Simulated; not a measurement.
# TaC, r2SCAN: a self-consistent calculation at fixed positions

Program: an electronic-structure code (development build), plane waves with its own PAW datasets. The cell matches entry 1010654 of the Crystallography Open Database, at 1.041 times its volume per atom.

## Input

Lengths are in Å, energies in eV and positions fractional. Keys for the starting density, mixing and convergence are left out.

```yaml
crystal:
  lattice:
    - [0.0, 2.252805, 2.252805]
    - [2.252805, 0.0, 2.252805]
    - [2.252805, 2.252805, 0.0]
  atoms:
    - { symbol: Ta, position: [0.0, 0.0, 0.0] }
    - { symbol: C, position: [0.5, 0.5, 0.5] }
kpoints:
  mp_grid: { grid: [7, 7, 7], shift: [0.0, 0.0, 0.0] }
magnetization:
  spin_polarized: false
scf:
  occupations: { method: fermi_dirac }
  lower_state_search: "off"
hamiltonian:
  pseudopotentials: { kind: paw }
  xc: r2scan
basis:
  ecutwfc: 500
```

## Result

- Free energy: -10197.3588 eV per cell, -5098.6794 eV per atom (its zero depends on the PAW datasets)
- Energy extrapolated to zero smearing: -10197.3509 eV per cell
- Valence electrons: 17
- k-points at the start of the run: 20
- Spin: not polarised

Electrons near each atom are the smooth valence density's integral over a sphere (radii in Å: Ta 1.40, C 1.06). The spheres may overlap, only waves up to 11 Å⁻¹ are summed, and the values aren't ionic charges.

| Atom | Electrons |
|---|---|
| Ta 1 | 11.47 |
| C 2 | 4.06 |

Long-wave Fourier components of the smooth valence density, as its integral over the cell times exp(-iG·r), in electrons:

| h k l | d, Å | Re | Im |
|---|---|---|---|
| 0 0 1 | 2.601 | 3.39 | 0.00 |
| 0 1 0 | 2.601 | 3.39 | 0.00 |
| 1 0 0 | 2.601 | 3.39 | 0.00 |
| 1 1 1 | 2.601 | 3.39 | 0.00 |
| 0 1 1 | 2.253 | 5.93 | 0.00 |
| 1 0 1 | 2.253 | 5.93 | 0.00 |
| 1 1 0 | 2.253 | 5.93 | 0.00 |
| 0 1 -1 | 1.593 | 2.49 | 0.00 |
| 1 0 -1 | 1.593 | 2.49 | 0.00 |
| 1 1 2 | 1.593 | 2.49 | 0.00 |
| 1 2 1 | 1.593 | 2.49 | 0.00 |
| 1 -1 0 | 1.593 | 2.49 | 0.00 |
| 2 1 1 | 1.593 | 2.49 | 0.00 |
| 0 1 2 | 1.359 | 0.81 | 0.00 |

This state isn't known to be the ground state.
